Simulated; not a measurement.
# TbTe, r2SCAN: a self-consistent calculation at fixed positions

Program: an electronic-structure code (development build), plane waves with its own PAW datasets. The cell is strained, with displaced atoms. It was generated, and needn't be a real material.

## Input

Lengths are in Å, energies in eV and positions fractional. Keys for the starting density, mixing and convergence are left out.

```yaml
crystal:
  lattice:
    - [-0.042637, 3.14498, 2.991393]
    - [2.936155, -0.000279, 2.949035]
    - [2.960784, 3.12725, -0.024907]
  atoms:
    - { symbol: Tb, position: [0.001015, 0.000302, 0.041205] }
    - { symbol: Te, position: [0.50808, 0.434122, 0.489763] }
kpoints:
  mp_grid: { grid: [5, 5, 5], shift: [0.0, 0.0, 0.5] }
magnetization:
  spin_polarized: false
scf:
  occupations: { method: fermi_dirac }
  lower_state_search: standard
hamiltonian:
  pseudopotentials: { kind: paw }
  xc: r2scan
basis:
  ecutwfc: 500
```

## Result

- Free energy: -16948.8123 eV per cell, -8474.4062 eV per atom (its zero depends on the PAW datasets)
- Energy extrapolated to zero smearing: -16948.7246 eV per cell
- Valence electrons: 35
- k-points at the start of the run: 63
- Spin: not polarised

Electrons near each atom are the smooth valence density's integral over a sphere (radii in Å: Tb 1.40, Te 1.40). The spheres may overlap, only waves up to 11 Å⁻¹ are summed, and the values aren't ionic charges.

| Atom | Electrons |
|---|---|
| Tb 1 | 17.00 |
| Te 2 | 14.44 |

Long-wave Fourier components of the smooth valence density, as the integral over the cell of the density times exp(-iG·r), in electrons:

| h k l | d, Å | Re | Im |
|---|---|---|---|
| 1 0 0 | 3.535 | 2.26 | 0.47 |
| 0 0 1 | 3.509 | 1.83 | -4.03 |
| 0 1 0 | 3.468 | 3.15 | -4.32 |
| 1 1 1 | 3.467 | 2.76 | -7.85 |
| 1 0 1 | 3.136 | 21.5 | -3.04 |
| 1 1 0 | 2.982 | 20.3 | 3.24 |
| 0 1 1 | 2.969 | 19.4 | 1.32 |
| 2 1 1 | 2.167 | 14.4 | 0.13 |
| 1 -1 0 | 2.162 | 14.4 | -3.01 |
| 0 1 -1 | 2.155 | 14.4 | 4.42 |
| 1 1 2 | 2.150 | 13.1 | -1.16 |
| 1 0 -1 | 2.128 | 14.5 | 1.34 |
| 1 2 1 | 2.081 | 12.0 | 2.51 |
| 2 0 1 | 1.883 | 1.45 | -1.69 |

This state isn't known to be the ground state. Spin polarisation was switched off, and a magnetic state may lie much lower.
